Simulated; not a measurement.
# Te2Co2Lu7, a composed functional: a self-consistent calculation at fixed positions

Program: an electronic-structure code (development build), plane waves with its own PAW datasets. The cell is a known structure type with other elements put in, at an estimated volume. It was generated, and needn't be a real material.

## Input

Lengths are in Å, energies in eV and positions fractional. Keys for the starting density, mixing and convergence are left out.

```yaml
crystal:
  lattice:
    - [-1.913668, 7.563625, 4.701069]
    - [3.827337, 0.0, 0.0]
    - [1.913668, 7.563625, -4.701069]
  atoms:
    - { symbol: Te, position: [0.3389, 0.3389, 0.6611] }
    - { symbol: Co, position: [0.3048, 0.0684, 0.168] }
    - { symbol: Co, position: [0.832, 0.0684, 0.6952] }
    - { symbol: Te, position: [0.7335, 0.2335, 0.2665] }
    - { symbol: Lu, position: [0.0855, 0.7312, 0.6231] }
    - { symbol: Lu, position: [0.3769, 0.7312, 0.9145] }
    - { symbol: Lu, position: [0.0, 0.0, 0.0] }
    - { symbol: Lu, position: [0.716, 0.5823, 0.5514] }
    - { symbol: Lu, position: [0.4486, 0.5823, 0.284] }
    - { symbol: Lu, position: [0.6907, 0.376, 0.9387] }
    - { symbol: Lu, position: [0.0613, 0.376, 0.3093] }
kpoints:
  mp_grid: { grid: [3, 5, 3], shift: [0.5, 0.0, 0.5] }
magnetization:
  spin_polarized: false
scf:
  occupations: { method: fermi_dirac, width: 0.0543 }
  lower_state_search: "off"
hamiltonian:
  pseudopotentials: { kind: paw }
  xc: { exchange: r2scan, correlation: pbesol }
basis:
  ecutwfc: 500
```

## Result

- Free energy: -127574.5687 eV per cell, -11597.6881 eV per atom (its zero depends on the PAW datasets)
- Energy extrapolated to zero smearing: -127574.5388 eV per cell
- Valence electrons: 241
- k-points at the start of the run: 16
- Spin: not polarised

Electrons near each atom are the smooth valence density's integral over a sphere (radii in Å: Te 1.40, Co 1.39, Lu 1.40). The spheres may overlap, only waves up to 11 Å⁻¹ are summed, and the values aren't ionic charges.

| Atom | Electrons |
|---|---|
| Te 1 | 14.37 |
| Co 2 | 16.66 |
| Co 3 | 16.66 |
| Te 4 | 14.35 |
| Lu 5 | 22.82 |
| Lu 6 | 22.82 |
| Lu 7 | 22.73 |
| Lu 8 | 22.87 |
| Lu 9 | 22.87 |
| Lu 10 | 22.88 |
| Lu 11 | 22.88 |

Long-wave Fourier components of the smooth valence density, as its integral over the cell times exp(-iG·r), in electrons:

| h k l | d, Å | Re | Im |
|---|---|---|---|
| 1 0 0 | 7.985 | 6.07 | 1.08 |
| 0 0 1 | 7.985 | 6.07 | -1.08 |
| 1 0 1 | 7.564 | -28.8 | 0.00 |
| 1 0 -1 | 4.701 | 4.01 | -18.0 |
| 2 0 1 | 4.444 | 3.03 | -1.13 |
| 1 0 2 | 4.444 | 3.03 | 1.13 |
| 2 0 0 | 3.993 | -7.76 | 8.36 |
| 0 0 2 | 3.993 | -7.76 | -8.36 |
| 2 0 2 | 3.782 | -4.98 | 0.00 |
| 0 1 1 | 3.710 | 8.45 | 0.00 |
| 1 -1 0 | 3.710 | 8.45 | 0.00 |
| 1 -1 -1 | 3.545 | -24.5 | -1.82 |
| 0 1 0 | 3.545 | -24.5 | -1.82 |
| 0 1 2 | 3.210 | 11.8 | 1.36 |

This state isn't known to be the ground state.
